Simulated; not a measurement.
# C6SH6, a composed functional: a self-consistent calculation at fixed positions

Program: an electronic-structure code (development build), plane waves with its own PAW datasets. The system is an isolated atom, molecule or cluster in a periodic box.

## Input

Lengths are in Å, energies in eV and positions fractional. Keys for the starting density, mixing and convergence are left out.

```yaml
crystal:
  lattice:
    - [12.657725, 0.0, 0.0]
    - [0.0, 11.70539, 0.0]
    - [0.0, 0.0, 13.145096]
  atoms:
    - { symbol: C, position: [0.521331587, 0.543634609, 0.413489684] }
    - { symbol: C, position: [0.602663719, 0.58155419, 0.477152547] }
    - { symbol: C, position: [0.613179575, 0.536726193, 0.574607621] }
    - { symbol: C, position: [0.543035704, 0.452003769, 0.607764467] }
    - { symbol: C, position: [0.462966243, 0.416233273, 0.545259134] }
    - { symbol: C, position: [0.451224158, 0.458314111, 0.446298472] }
    - { symbol: S, position: [0.344198193, 0.406494931, 0.363172566] }
    - { symbol: H, position: [0.514473477, 0.570746549, 0.336832896] }
    - { symbol: H, position: [0.657334811, 0.646475898, 0.447554848] }
    - { symbol: H, position: [0.673074152, 0.567807691, 0.620214708] }
    - { symbol: H, position: [0.550975151, 0.418416186, 0.685195342] }
    - { symbol: H, position: [0.408259272, 0.353524102, 0.572108754] }
    - { symbol: H, position: [0.326925848, 0.508003144, 0.314804658] }
kpoints:
  mp_grid: { grid: [1, 1, 1], shift: [0.0, 0.0, 0.0] }
magnetization:
  spin_polarized: false
scf:
  occupations: { method: fixed }
  lower_state_search: "off"
hamiltonian:
  pseudopotentials: { kind: paw }
  xc:
    exchange: { pbe: { weight: 1.0, kappa: 0.851, mu: 0.2635 } }
    correlation: lyp
basis:
  ecutwfc: 420
```

## Result

- Free energy: -2528.0431 eV per cell, -194.4649 eV per atom (its zero depends on the PAW datasets)
- Valence electrons: 36
- k-points at the start of the run: 1
- Spin: not polarised

Electrons near each atom are the smooth valence density's integral over a sphere (radii in Å: C 1.06, S 1.32, H 0.66). The spheres may overlap, only waves up to 11 Å⁻¹ are summed, and the values aren't ionic charges.

| Atom | Electrons |
|---|---|
| C 1 | 4.70 |
| C 2 | 4.67 |
| C 3 | 4.75 |
| C 4 | 4.71 |
| C 5 | 4.75 |
| C 6 | 4.53 |
| S 7 | 5.56 |
| H 8 | 0.92 |
| H 9 | 0.87 |
| H 10 | 0.95 |
| H 11 | 0.87 |
| H 12 | 0.91 |
| H 13 | 0.75 |

Long-wave Fourier components of the smooth valence density, as its integral over the cell times exp(-iG·r), in electrons:

| h k l | d, Å | Re | Im |
|---|---|---|---|
| 0 0 1 | 13.145 | -28.6 | -2.99 |
| 1 0 0 | 12.658 | -28.4 | 0.25 |
| 0 1 0 | 11.705 | -31.0 | -3.10 |
| 1 0 1 | 9.118 | 17.2 | -0.30 |
| 1 0 -1 | 9.118 | 28.7 | -2.66 |
| 0 1 1 | 8.742 | 24.7 | 4.07 |
| 0 1 -1 | 8.742 | 24.6 | -0.56 |
| 1 1 0 | 8.594 | 18.8 | 1.80 |
| 1 -1 0 | 8.594 | 30.6 | -3.05 |
| 1 1 1 | 7.193 | -11.2 | 0.95 |
| 1 1 -1 | 7.193 | -19.3 | -0.98 |
| 1 -1 1 | 7.193 | -18.7 | 0.28 |
| 1 -1 -1 | 7.193 | -30.7 | 5.93 |
| 0 0 2 | 6.572 | 12.7 | 2.81 |

This state isn't known to be the ground state.
